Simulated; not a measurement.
# Ni4F8, r2SCAN: a self-consistent calculation at fixed positions

Program: an electronic-structure code (development build), plane waves with its own PAW datasets. The cell matches entry 9009077 of the Crystallography Open Database, at 0.987 times its volume per atom.

## Input

Lengths are in Å, energies in eV and positions fractional. Keys for the starting density, mixing and convergence are left out.

```yaml
crystal:
  lattice:
    - [4.63054984, 0.0, 3.07030566]
    - [0.0, 4.63054984, 0.0]
    - [4.63054984, 0.0, -3.07030566]
  atoms:
    - { symbol: Ni, position: [0.0, 0.0, 0.0] }
    - { symbol: Ni, position: [0.5, 0.0, 0.5] }
    - { symbol: Ni, position: [0.0, 0.5, 0.5] }
    - { symbol: Ni, position: [0.5, 0.5, 0.0] }
    - { symbol: F, position: [0.151, 0.302, 0.151] }
    - { symbol: F, position: [0.651, 0.302, 0.651] }
    - { symbol: F, position: [0.349, 0.802, 0.849] }
    - { symbol: F, position: [0.849, 0.802, 0.349] }
    - { symbol: F, position: [0.349, 0.698, 0.349] }
    - { symbol: F, position: [0.849, 0.698, 0.849] }
    - { symbol: F, position: [0.151, 0.198, 0.651] }
    - { symbol: F, position: [0.651, 0.198, 0.151] }
kpoints:
  mp_grid: { grid: [4, 4, 4], shift: [0.5, 0.0, 0.5] }
magnetization:
  spin_polarized: true
scf:
  occupations: { method: cold, width: 0.0406 }
hamiltonian:
  pseudopotentials: { kind: paw }
  xc: r2scan
basis:
  ecutwfc: 500
```

## Result

- Free energy: -29863.0723 eV per cell, -2488.5894 eV per atom (its zero depends on the PAW datasets)
- Energy extrapolated to zero smearing: -29863.0723 eV per cell
- Valence electrons: 128
- k-points at the start of the run: 32 (the crystal's symmetry wasn't imposed)
- Spin: collinear
- Total spin moment of the cell: about 0.0 μB

Electrons near each atom are the smooth valence density's integral over a sphere (radii in Å: Ni 1.38, F 0.96). The spheres may overlap, only waves up to 11 Å⁻¹ are summed, and the values aren't ionic charges. The spin moments are the program's own, from other spheres that don't overlap.

| Atom | Electrons | Spin moment, μB |
|---|---|---|
| Ni 1 | 17.61 | -1.70 |
| Ni 2 | 17.61 | -1.70 |
| Ni 3 | 17.61 | 1.70 |
| Ni 4 | 17.61 | 1.70 |
| F 5 | 6.76 | 0.04 |
| F 6 | 6.76 | 0.04 |
| F 7 | 6.76 | -0.04 |
| F 8 | 6.76 | -0.04 |
| F 9 | 6.76 | 0.04 |
| F 10 | 6.76 | 0.04 |
| F 11 | 6.76 | -0.04 |
| F 12 | 6.76 | -0.04 |

Long-wave Fourier components of the smooth valence density, as its integral over the cell times exp(-iG·r), in electrons:

| h k l | d, Å | Re | Im |
|---|---|---|---|
| 1 1 1 | 3.274 | 60.2 | 0.00 |
| 1 -1 1 | 3.274 | 60.2 | 0.00 |
| 0 0 2 | 2.559 | 36.8 | 0.00 |
| 1 1 -1 | 2.559 | 36.8 | 0.00 |
| 1 -1 -1 | 2.559 | 36.8 | 0.00 |
| 2 0 0 | 2.559 | 36.8 | 0.00 |
| 0 2 0 | 2.315 | 17.6 | 0.00 |
| 2 0 2 | 2.315 | 17.6 | 0.00 |
| 0 1 2 | 2.240 | -32.1 | 0.00 |
| 0 1 -2 | 2.240 | 32.1 | 0.00 |
| 2 1 0 | 2.240 | -32.1 | 0.00 |
| 2 -1 0 | 2.240 | 32.1 | 0.00 |
| 1 2 1 | 2.071 | 19.1 | 0.00 |
| 1 -2 1 | 2.071 | -19.1 | 0.00 |

This state isn't known to be the ground state.
